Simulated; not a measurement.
# Pb2Li2P2Hg, r2SCAN: a self-consistent calculation at fixed positions

Program: an electronic-structure code (development build), plane waves with its own PAW datasets. The cell is a crystal's, with a point defect. It was generated, and needn't be a real material.

## Input

Lengths are in Å, energies in eV and positions fractional. Keys for the starting density, mixing and convergence are left out.

```yaml
crystal:
  lattice:
    - [4.649174, 0.012842, 0.034771]
    - [0.012842, 4.571251, 0.074156]
    - [0.057987, 0.123668, 7.626553]
  atoms:
    - { symbol: Pb, position: [0.040677, 0.963703, 0.992229] }
    - { symbol: Pb, position: [0.479568, 0.442846, 0.973003] }
    - { symbol: Li, position: [0.499617, 0.994441, 0.668262] }
    - { symbol: Li, position: [0.925707, 0.492061, 0.376405] }
    - { symbol: P, position: [0.489969, 0.973411, 0.221901] }
    - { symbol: P, position: [0.982558, 0.554234, 0.824435] }
    - { symbol: Hg, position: [0.030166, 0.972991, 0.541995] }
kpoints:
  mp_grid: { grid: [4, 4, 3], shift: [0.0, 0.0, 0.5] }
magnetization:
  spin_polarized: false
scf:
  occupations: { method: fermi_dirac }
  lower_state_search: "off"
hamiltonian:
  pseudopotentials: { kind: paw }
  xc: r2scan
total_charge: -2
basis:
  ecutwfc: 500
```

## Result

- Free energy: -39578.0993 eV per cell, -5654.0142 eV per atom (its zero depends on the PAW datasets)
- Energy extrapolated to zero smearing: -39578.0521 eV per cell
- Valence electrons: 66
- k-points at the start of the run: 26
- Spin: not polarised

Electrons near each atom are the smooth valence density's integral over a sphere (radii in Å: Pb 1.40, Li 1.40, P 1.39, Hg 1.40). The spheres may overlap, only waves up to 11 Å⁻¹ are summed, and the values aren't ionic charges.

| Atom | Electrons |
|---|---|
| Pb 1 | 12.42 |
| Pb 2 | 12.31 |
| Li 3 | 2.83 |
| Li 4 | 2.56 |
| P 5 | 4.39 |
| P 6 | 4.88 |
| Hg 7 | 18.79 |

Long-wave Fourier components of the smooth valence density, as its integral over the cell times exp(-iG·r), in electrons:

| h k l | d, Å | Re | Im |
|---|---|---|---|
| 0 0 1 | 7.623 | 6.44 | 7.59 |
| 1 0 0 | 4.649 | 15.4 | -5.90 |
| 0 1 0 | 4.569 | 16.6 | 2.98 |
| 1 0 1 | 3.996 | -12.7 | 3.67 |
| 0 1 1 | 3.976 | -14.9 | -2.22 |
| 1 0 -1 | 3.943 | -15.2 | -6.40 |
| 0 1 -1 | 3.864 | -13.3 | -3.94 |
| 0 0 2 | 3.812 | 25.5 | -1.89 |
| 1 1 0 | 3.267 | 21.0 | 2.31 |
| 1 -1 0 | 3.250 | 20.0 | -11.7 |
| 1 1 1 | 3.040 | 1.01 | 8.68 |
| 1 -1 -1 | 3.003 | 1.55 | -5.16 |
| 1 -1 1 | 2.976 | 5.48 | 3.57 |
| 0 1 2 | 2.975 | 11.2 | -12.7 |

This state isn't known to be the ground state.
